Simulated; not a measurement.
# Cs2O4Cu6, r2SCAN: a self-consistent calculation at fixed positions

Program: an electronic-structure code (development build), plane waves with its own PAW datasets. The cell matches entry 1534985 of the Crystallography Open Database, at 1.030 times its volume per atom.

## Input

Lengths are in Å, energies in eV and positions fractional. Keys for the starting density, mixing and convergence are left out.

```yaml
crystal:
  lattice:
    - [5.30160651, 0.0, 5.49549383]
    - [-2.65080325, 4.59132251, 0.0]
    - [5.30160651, 0.0, -5.49549383]
  atoms:
    - { symbol: Cs, position: [0.25, 0.0, 0.75] }
    - { symbol: Cs, position: [0.75, 0.0, 0.25] }
    - { symbol: O, position: [0.26165, 0.6667, 0.07165] }
    - { symbol: O, position: [0.76165, 0.6667, 0.57165] }
    - { symbol: O, position: [0.23835, 0.3333, 0.42835] }
    - { symbol: O, position: [0.73835, 0.3333, 0.92835] }
    - { symbol: Cu, position: [0.25, 0.5, 0.25] }
    - { symbol: Cu, position: [0.75, 0.5, 0.75] }
    - { symbol: Cu, position: [0.25, 0.0, 0.25] }
    - { symbol: Cu, position: [0.75, 0.0, 0.75] }
    - { symbol: Cu, position: [0.0, 0.5, 0.0] }
    - { symbol: Cu, position: [0.5, 0.5, 0.5] }
kpoints:
  mp_grid: { grid: [3, 4, 3], shift: [0.5, 0.0, 0.5] }
magnetization:
  spin_polarized: true
scf:
  occupations: { method: fermi_dirac, width: 0.0144 }
hamiltonian:
  pseudopotentials: { kind: paw }
  xc: r2scan
basis:
  ecutwfc: 500
```

## Result

- Free energy: -53432.8747 eV per cell, -4452.7396 eV per atom (its zero depends on the PAW datasets)
- Energy extrapolated to zero smearing: -53432.8747 eV per cell
- Valence electrons: 156
- k-points at the start of the run: 19
- Spin: collinear, with every site's spin moment under 0.01 μB

Electrons near each atom are the smooth valence density's integral over a sphere (radii in Å: Cs 1.40, O 0.95, Cu 1.40). The spheres may overlap, only waves up to 11 Å⁻¹ are summed, and the values aren't ionic charges.

| Atom | Electrons |
|---|---|
| Cs 1 | 6.71 |
| Cs 2 | 6.71 |
| O 3 | 5.69 |
| O 4 | 5.69 |
| O 5 | 5.69 |
| O 6 | 5.69 |
| Cu 7 | 19.09 |
| Cu 8 | 19.09 |
| Cu 9 | 19.09 |
| Cu 10 | 19.09 |
| Cu 11 | 19.09 |
| Cu 12 | 19.09 |

Long-wave Fourier components of the smooth valence density, as its integral over the cell times exp(-iG·r), in electrons:

| h k l | d, Å | Re | Im |
|---|---|---|---|
| 1 0 -1 | 5.495 | 99.8 | 0.00 |
| 1 0 1 | 4.591 | -33.5 | 0.00 |
| 1 -1 1 | 4.591 | -33.5 | 0.00 |
| 0 1 0 | 4.591 | -33.5 | 0.00 |
| 0 0 2 | 3.523 | -26.6 | 0.00 |
| 2 0 0 | 3.523 | -58.1 | 0.00 |
| 0 1 -2 | 3.523 | -58.1 | 0.00 |
| 2 -1 0 | 3.523 | -26.6 | 0.00 |
| 1 1 -1 | 3.523 | -26.6 | 0.00 |
| 1 -1 -1 | 3.523 | -58.1 | 0.00 |
| 2 0 -2 | 2.748 | 76.2 | 0.00 |
| 2 -1 2 | 2.651 | -6.74 | 0.00 |
| 1 1 1 | 2.651 | -6.74 | 0.00 |
| 1 -2 1 | 2.651 | -6.74 | 0.00 |

This state isn't known to be the ground state.
